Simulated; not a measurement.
# CdIn2Te4, r2SCAN: a self-consistent calculation at fixed positions

Program: an electronic-structure code (development build), plane waves with its own PAW datasets. The cell is strained, with displaced atoms. It was generated, and needn't be a real material.

## Input

Lengths are in Å, energies in eV and positions fractional. Keys for the starting density, mixing and convergence are left out.

```yaml
crystal:
  lattice:
    - [0.013139, 6.345481, -0.106897]
    - [6.307672, 0.013139, -0.006474]
    - [3.166875, 3.286129, -6.231067]
  atoms:
    - { symbol: Cd, position: [0.000193, 0.01137, 0.986159] }
    - { symbol: In, position: [0.469981, 0.494048, 0.014547] }
    - { symbol: In, position: [0.755478, 0.236246, 0.525466] }
    - { symbol: Te, position: [0.406664, 0.394819, 0.739093] }
    - { symbol: Te, position: [0.611829, 0.091007, 0.258567] }
    - { symbol: Te, position: [0.916318, 0.887363, 0.721221] }
    - { symbol: Te, position: [0.108312, 0.632344, 0.271161] }
kpoints:
  mp_grid: { grid: [3, 3, 3], shift: [0.5, 0.5, 0.0] }
magnetization:
  spin_polarized: false
scf:
  occupations: { method: fermi_dirac, width: 0.0238 }
  lower_state_search: "off"
hamiltonian:
  pseudopotentials: { kind: paw }
  xc: r2scan
basis:
  ecutwfc: 500
```

## Result

- Free energy: -47473.7763 eV per cell, -6781.9680 eV per atom (its zero depends on the PAW datasets)
- Energy extrapolated to zero smearing: -47473.7763 eV per cell
- Valence electrons: 110
- k-points at the start of the run: 14
- Spin: not polarised

Electrons near each atom are the smooth valence density's integral over a sphere (radii in Å: Cd 1.40, In 1.40, Te 1.40). The spheres may overlap, only waves up to 11 Å⁻¹ are summed, and the values aren't ionic charges.

| Atom | Electrons |
|---|---|
| Cd 1 | 18.80 |
| In 2 | 11.44 |
| In 3 | 11.58 |
| Te 4 | 14.27 |
| Te 5 | 14.13 |
| Te 6 | 14.20 |
| Te 7 | 14.20 |

Long-wave Fourier components of the smooth valence density, as its integral over the cell times exp(-iG·r), in electrons:

| h k l | d, Å | Re | Im |
|---|---|---|---|
| 0 0 1 | 6.172 | 11.9 | 2.15 |
| 1 0 1 | 5.721 | 3.62 | -9.93 |
| 0 1 1 | 5.621 | 9.28 | 6.70 |
| 0 1 0 | 5.612 | 9.54 | -9.16 |
| 1 0 0 | 5.565 | 7.95 | 8.20 |
| 1 1 1 | 4.482 | 16.4 | 9.66 |
| 1 -1 0 | 4.463 | 16.2 | 0.44 |
| 1 1 2 | 3.671 | 30.3 | -43.8 |
| 1 -1 1 | 3.656 | 33.9 | 44.1 |
| 1 1 0 | 3.583 | 35.1 | 42.9 |
| 1 -1 -1 | 3.578 | 28.7 | -39.9 |
| 1 0 2 | 3.507 | 11.4 | 10.0 |
| 0 1 2 | 3.449 | 3.28 | -9.77 |
| 0 1 -1 | 3.443 | 1.94 | 5.31 |

This state isn't known to be the ground state.
